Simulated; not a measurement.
# Ba2Br2F2, PBE: a self-consistent calculation at fixed positions

Program: an electronic-structure code (development build), plane waves with its own PAW datasets. The cell matches entry 9011174 of the Crystallography Open Database, at 1.013 times its volume per atom.

## Input

Lengths are in Å, energies in eV and positions fractional. Keys for the starting density, mixing and convergence are left out.

```yaml
crystal:
  lattice:
    - [4.526879, 0.0, 0.0]
    - [0.0, 4.526879, 0.0]
    - [0.0, 0.0, 7.472162]
  atoms:
    - { symbol: Ba, position: [0.25, 0.25, 0.1911] }
    - { symbol: Ba, position: [0.75, 0.75, 0.8089] }
    - { symbol: Br, position: [0.25, 0.25, 0.6497] }
    - { symbol: Br, position: [0.75, 0.75, 0.3503] }
    - { symbol: F, position: [0.75, 0.25, 0.0] }
    - { symbol: F, position: [0.25, 0.75, 0.0] }
kpoints:
  mp_grid: { grid: [4, 4, 3], shift: [0.0, 0.0, 0.0] }
magnetization:
  spin_polarized: false
scf:
  occupations: { method: fermi_dirac }
  lower_state_search: "off"
hamiltonian:
  pseudopotentials: { kind: paw }
  xc: pbe
basis:
  ecutwfc: 420
```

## Result

- Free energy: -19095.3436 eV per cell, -3182.5573 eV per atom (its zero depends on the PAW datasets)
- Energy extrapolated to zero smearing: -19095.3436 eV per cell
- Valence electrons: 48
- k-points at the start of the run: 12
- Spin: not polarised

Electrons near each atom are the smooth valence density's integral over a sphere (radii in Å: Ba 1.40, Br 1.40, F 0.96). The spheres may overlap, only waves up to 11 Å⁻¹ are summed, and the values aren't ionic charges.

| Atom | Electrons |
|---|---|
| Ba 1 | 7.34 |
| Ba 2 | 7.34 |
| Br 3 | 6.12 |
| Br 4 | 6.12 |
| F 5 | 6.70 |
| F 6 | 6.70 |

Long-wave Fourier components of the smooth valence density, as its integral over the cell times exp(-iG·r), in electrons:

| h k l | d, Å | Re | Im |
|---|---|---|---|
| 0 0 1 | 7.472 | 12.2 | 0.00 |
| 0 1 1 | 3.872 | -2.52 | 0.00 |
| 0 1 -1 | 3.872 | 2.52 | 0.00 |
| 1 0 1 | 3.872 | -2.52 | 0.00 |
| 1 0 -1 | 3.872 | 2.52 | 0.00 |
| 0 0 2 | 3.736 | 2.63 | 0.00 |
| 1 1 0 | 3.201 | -2.75 | 0.00 |
| 1 -1 0 | 3.201 | 2.75 | 0.00 |
| 1 1 1 | 2.942 | 11.9 | 0.00 |
| 1 1 -1 | 2.942 | 11.9 | 0.00 |
| 1 -1 1 | 2.942 | -11.9 | 0.00 |
| 1 -1 -1 | 2.942 | -11.9 | 0.00 |
| 0 1 2 | 2.881 | -9.39 | 0.00 |
| 0 1 -2 | 2.881 | 9.39 | 0.00 |

This state isn't known to be the ground state.
